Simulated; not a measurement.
# BeK4As2, PBE: a self-consistent calculation at fixed positions

Program: an electronic-structure code (development build), plane waves with its own PAW datasets. The cell is strained, with displaced atoms. It was generated, and needn't be a real material.

## Input

Lengths are in Å, energies in eV and positions fractional. Keys for the starting density, mixing and convergence are left out.

```yaml
crystal:
  lattice:
    - [2.802996, 4.856842, -0.012081]
    - [-2.766643, 4.835853, 0.008578]
    - [-0.043394, -3.233957, 8.360829]
  atoms:
    - { symbol: Be, position: [0.011808, 0.978707, 0.977885] }
    - { symbol: K, position: [0.340004, 0.391888, 0.126855] }
    - { symbol: K, position: [0.60592, 0.676303, 0.894101] }
    - { symbol: As, position: [0.081695, 0.109375, 0.225631] }
    - { symbol: As, position: [0.95306, 0.947182, 0.766112] }
    - { symbol: K, position: [0.259757, 0.15614, 0.622746] }
    - { symbol: K, position: [0.776335, 0.804016, 0.351794] }
kpoints:
  mp_grid: { grid: [4, 4, 2], shift: [0.5, 0.5, 0.5] }
magnetization:
  spin_polarized: false
scf:
  occupations: { method: fermi_dirac }
  lower_state_search: "off"
hamiltonian:
  pseudopotentials: { kind: paw }
  xc: pbe
basis:
  ecutwfc: 420
```

## Result

- Free energy: -15958.0646 eV per cell, -2279.7235 eV per atom (its zero depends on the PAW datasets)
- Energy extrapolated to zero smearing: -15958.0644 eV per cell
- Valence electrons: 68
- k-points at the start of the run: 16
- Spin: not polarised

Electrons near each atom are the smooth valence density's integral over a sphere (radii in Å: Be 1.31, K 1.40, As 1.40). The spheres may overlap, only waves up to 11 Å⁻¹ are summed, and the values aren't ionic charges.

| Atom | Electrons |
|---|---|
| Be 1 | 2.71 |
| K 2 | 7.87 |
| K 3 | 7.86 |
| As 4 | 14.12 |
| As 5 | 14.31 |
| K 6 | 7.85 |
| K 7 | 7.85 |

Long-wave Fourier components of the smooth valence density, as its integral over the cell times exp(-iG·r), in electrons:

| h k l | d, Å | Re | Im |
|---|---|---|---|
| 0 0 1 | 8.360 | 6.76 | -1.34 |
| 1 1 -1 | 4.759 | 14.6 | -7.36 |
| 1 0 0 | 4.751 | 16.5 | -4.29 |
| 0 1 0 | 4.732 | 21.0 | -1.22 |
| 1 0 -1 | 4.529 | 3.50 | 0.00 |
| 1 1 0 | 4.519 | 2.32 | -4.32 |
| 0 1 -1 | 4.484 | 3.68 | -3.72 |
| 0 0 2 | 4.180 | -23.0 | -1.37 |
| 1 1 -2 | 3.836 | -12.6 | 0.68 |
| 0 1 1 | 3.829 | -14.8 | 5.80 |
| 1 0 1 | 3.821 | -8.80 | -0.91 |
| 1 0 -2 | 3.497 | 1.44 | 1.73 |
| 1 1 1 | 3.484 | 2.43 | 4.49 |
| 0 1 -2 | 3.462 | 2.60 | 2.46 |

This state isn't known to be the ground state.
